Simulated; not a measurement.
# CH2Cl2, Hartree-Fock: a self-consistent calculation at fixed positions

Program: an electronic-structure code (development build), plane waves with its own PAW datasets. The system is an isolated atom, molecule or cluster in a periodic box.

## Input

Lengths are in Å, energies in eV and positions fractional. Keys for the starting density, mixing and convergence are left out.

```yaml
crystal:
  lattice:
    - [12.849862, 0.0, 0.0]
    - [0.0, 12.992506, 0.0]
    - [0.0, 0.0, 12.721918]
  atoms:
    - { symbol: C, position: [0.477561879, 0.518766979, 0.500595704] }
    - { symbol: H, position: [0.416485153, 0.569002748, 0.500026123] }
    - { symbol: H, position: [0.495916248, 0.489539941, 0.579326266] }
    - { symbol: Cl, position: [0.583514847, 0.588087441, 0.455636658] }
    - { symbol: Cl, position: [0.455676392, 0.411912559, 0.420673734] }
kpoints:
  mp_grid: { grid: [1, 1, 1], shift: [0, 0, 0] }
magnetization:
  spin_polarized: false
scf:
  occupations: { method: fermi_dirac }
hamiltonian:
  pseudopotentials: { kind: paw }
  xc: hf
basis:
  ecutwfc: 420
```

## Result

- Free energy: -2407.5159 eV per cell, -481.5032 eV per atom (its zero depends on the PAW datasets)
- Valence electrons: 20
- k-points at the start of the run: 1
- Spin: not polarised

Electrons near each atom are the smooth valence density's integral over a sphere (radii in Å: C 1.06, H 0.66, Cl 1.28). The spheres may overlap, only waves up to 11 Å⁻¹ are summed, and the values aren't ionic charges.

| Atom | Electrons |
|---|---|
| C 1 | 4.53 |
| H 2 | 0.99 |
| H 3 | 0.89 |
| Cl 4 | 6.43 |
| Cl 5 | 6.40 |

Long-wave Fourier components of the smooth valence density, as its integral over the cell times exp(-iG·r), in electrons:

| h k l | d, Å | Re | Im |
|---|---|---|---|
| 0 1 0 | 12.992 | -17.1 | 0.76 |
| 1 0 0 | 12.850 | -17.9 | 0.55 |
| 0 0 1 | 12.722 | -18.0 | -4.71 |
| 1 1 0 | 9.136 | 12.9 | -0.71 |
| 1 -1 0 | 9.136 | 17.8 | 0.04 |
| 0 1 1 | 9.090 | 14.8 | 2.78 |
| 0 1 -1 | 9.090 | 16.2 | -4.81 |
| 1 0 1 | 9.041 | 16.2 | 3.54 |
| 1 0 -1 | 9.041 | 16.1 | -4.76 |
| 1 1 1 | 7.421 | -11.1 | -1.45 |
| 1 1 -1 | 7.421 | -12.4 | 3.50 |
| 1 -1 1 | 7.421 | -16.8 | -4.46 |
| 1 -1 -1 | 7.421 | -15.3 | 3.96 |
| 0 2 0 | 6.496 | 10.2 | -1.31 |

This state isn't known to be the ground state.
